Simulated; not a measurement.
# Se6Sn2Cu4, PBE +U: a self-consistent calculation at fixed positions

Program: an electronic-structure code (development build), plane waves with its own PAW datasets. The cell is a slab in vacuum. It was generated, and needn't be a real material.

## Input

Lengths are in Å, energies in eV and positions fractional. Keys for the starting density, mixing and convergence are left out.

```yaml
crystal:
  lattice:
    - [7.05541, 0.0, 0.0]
    - [-3.476908, -6.053735, 0.0]
    - [0.0, 0.0, 21.45776876]
  atoms:
    - { symbol: Se, position: [0.336293, 0.894359, 0.44469761] }
    - { symbol: Se, position: [0.016215, 0.517349, 0.60387307] }
    - { symbol: Sn, position: [0.366185, 0.51463, 0.41223317] }
    - { symbol: Sn, position: [0.687954, 0.518614, 0.55308495] }
    - { symbol: Se, position: [0.022054, 0.172184, 0.44061388] }
    - { symbol: Se, position: [0.302989, 0.160796, 0.5951448] }
    - { symbol: Cu, position: [0.999605, 0.830334, 0.39612693] }
    - { symbol: Cu, position: [0.011357, 0.190287, 0.55758283] }
    - { symbol: Cu, position: [0.347774, 0.847023, 0.56341462] }
    - { symbol: Cu, position: [0.699064, 0.182259, 0.39956785] }
    - { symbol: Se, position: [0.689698, 0.511042, 0.43796503] }
    - { symbol: Se, position: [0.682968, 0.866309, 0.59230957] }
kpoints:
  mp_grid: { grid: [3, 3, 1], shift: [0.0, 0.5, 0.0] }
magnetization:
  spin_polarized: false
scf:
  occupations: { method: fermi_dirac }
  lower_state_search: "off"
hamiltonian:
  pseudopotentials: { kind: paw }
  xc: pbe
  hubbard:
    projectors: all-electron-ortho-atomic
    sites: [{ species: Cu, l: d, u: 4.51, j: 0.76 }]
efield:
  axis: 3
  dipole_correction: true
  amplitude: -0.134
basis:
  ecutwfc: 420
```

## Result

- Free energy: -71361.9068 eV per cell, -5946.8256 eV per atom (its zero depends on the PAW datasets)
- Energy extrapolated to zero smearing: -71361.8055 eV per cell
- Valence electrons: 200
- k-points at the start of the run: 5
- Spin: not polarised

Electrons near each atom are the smooth valence density's integral over a sphere (radii in Å: Se 1.40, Sn 1.40, Cu 1.40). The spheres may overlap, only waves up to 11 Å⁻¹ are summed, and the values aren't ionic charges.

| Atom | Electrons |
|---|---|
| Se 1 | 14.96 |
| Se 2 | 14.97 |
| Sn 3 | 12.28 |
| Sn 4 | 12.25 |
| Se 5 | 15.09 |
| Se 6 | 14.95 |
| Cu 7 | 18.42 |
| Cu 8 | 18.62 |
| Cu 9 | 18.52 |
| Cu 10 | 18.33 |
| Se 11 | 15.32 |
| Se 12 | 15.00 |

Eigenvalues of the Hubbard occupation matrices (for one spin):

- Cu 7 3d: 0.98 0.99 0.99 0.99 0.99
- Cu 8 3d: 0.96 0.97 0.98 0.99 0.99
- Cu 9 3d: 0.96 0.97 0.98 0.99 0.99
- Cu 10 3d: 0.98 0.99 0.99 0.99 1.00

Long-wave Fourier components of the smooth valence density, as its integral over the cell times exp(-iG·r), in electrons:

| h k l | d, Å | Re | Im |
|---|---|---|---|
| 0 0 1 | 21.458 | -173 | -1.13 |
| 0 0 2 | 10.729 | 104 | 1.33 |
| 0 0 3 | 7.153 | -16.5 | -0.04 |
| 1 0 0 | 6.118 | 12.4 | 0.23 |
| 1 -1 0 | 6.074 | -4.57 | -2.90 |
| 0 1 0 | 6.054 | 15.6 | -2.83 |
| 1 0 1 | 5.884 | -0.46 | 0.36 |
| 1 0 -1 | 5.884 | -18.7 | 1.00 |
| 1 -1 1 | 5.844 | -5.45 | -0.41 |
| 1 -1 -1 | 5.844 | 12.0 | 3.75 |
| 0 1 1 | 5.826 | -14.6 | 1.94 |
| 0 1 -1 | 5.826 | -12.7 | 3.86 |
| 0 0 4 | 5.364 | -59.3 | -2.66 |
| 1 0 2 | 5.315 | -11.8 | -2.54 |

This state isn't known to be the ground state.
